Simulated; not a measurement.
# OsF, PBE with spin-orbit coupling: a self-consistent calculation at fixed positions

Program: an electronic-structure code (development build), plane waves with its own PAW datasets. The cell is a known structure type with other elements put in, at an estimated volume. It was generated, and needn't be a real material.

## Input

Lengths are in Å, energies in eV and positions fractional. Keys for the starting density, mixing and convergence are left out.

```yaml
crystal:
  lattice:
    - [0.0, 2.274475, 2.274475]
    - [2.274475, 0.0, 2.274475]
    - [2.274475, 2.274475, 0.0]
  atoms:
    - { symbol: Os, position: [0.0, 0.0, 0.0], spin: 2, spin_axis: [0.70711, 0.70711, 0.0] }
    - { symbol: F, position: [0.5, 0.5, 0.5] }
kpoints:
  mp_grid: { grid: [7, 7, 7], shift: [0.0, 0.0, 0.0] }
magnetization:
  noncollinear: true
  spin_orbit: true
scf:
  occupations: { method: fermi_dirac }
hamiltonian:
  pseudopotentials: { kind: paw_fr }
  xc: pbe
basis:
  ecutwfc: 420
```

## Result

- Free energy: -12215.9942 eV per cell, -6107.9971 eV per atom (its zero depends on the PAW datasets)
- Energy extrapolated to zero smearing: -12215.9606 eV per cell
- Valence electrons: 23
- k-points at the start of the run: 64
- Spin: spinor wavefunctions, with every site's spin moment under 0.01 μB

Electrons near each atom are the smooth valence density's integral over a sphere (radii in Å: Os 1.40, F 0.96). The spheres may overlap, only waves up to 11 Å⁻¹ are summed, and the values aren't ionic charges.

| Atom | Electrons |
|---|---|
| Os 1 | 14.54 |
| F 2 | 6.75 |

Long-wave Fourier components of the smooth valence density, as its integral over the cell times exp(-iG·r), in electrons:

| h k l | d, Å | Re | Im |
|---|---|---|---|
| 0 0 1 | 2.626 | 2.90 | 0.00 |
| 0 1 0 | 2.626 | 2.90 | 0.00 |
| 1 0 0 | 2.626 | 2.90 | 0.00 |
| 1 1 1 | 2.626 | 2.90 | 0.00 |
| 0 1 1 | 2.275 | 10.8 | 0.00 |
| 1 0 1 | 2.275 | 10.8 | 0.00 |
| 1 1 0 | 2.275 | 10.8 | 0.00 |
| 1 2 1 | 1.608 | 6.23 | 0.00 |
| 2 1 1 | 1.608 | 6.23 | 0.00 |
| 0 1 -1 | 1.608 | 6.23 | 0.00 |
| 1 0 -1 | 1.608 | 6.23 | 0.00 |
| 1 1 2 | 1.608 | 6.23 | 0.00 |
| 1 -1 0 | 1.608 | 6.23 | 0.00 |
| 0 1 2 | 1.372 | -0.36 | 0.00 |

This state isn't known to be the ground state.
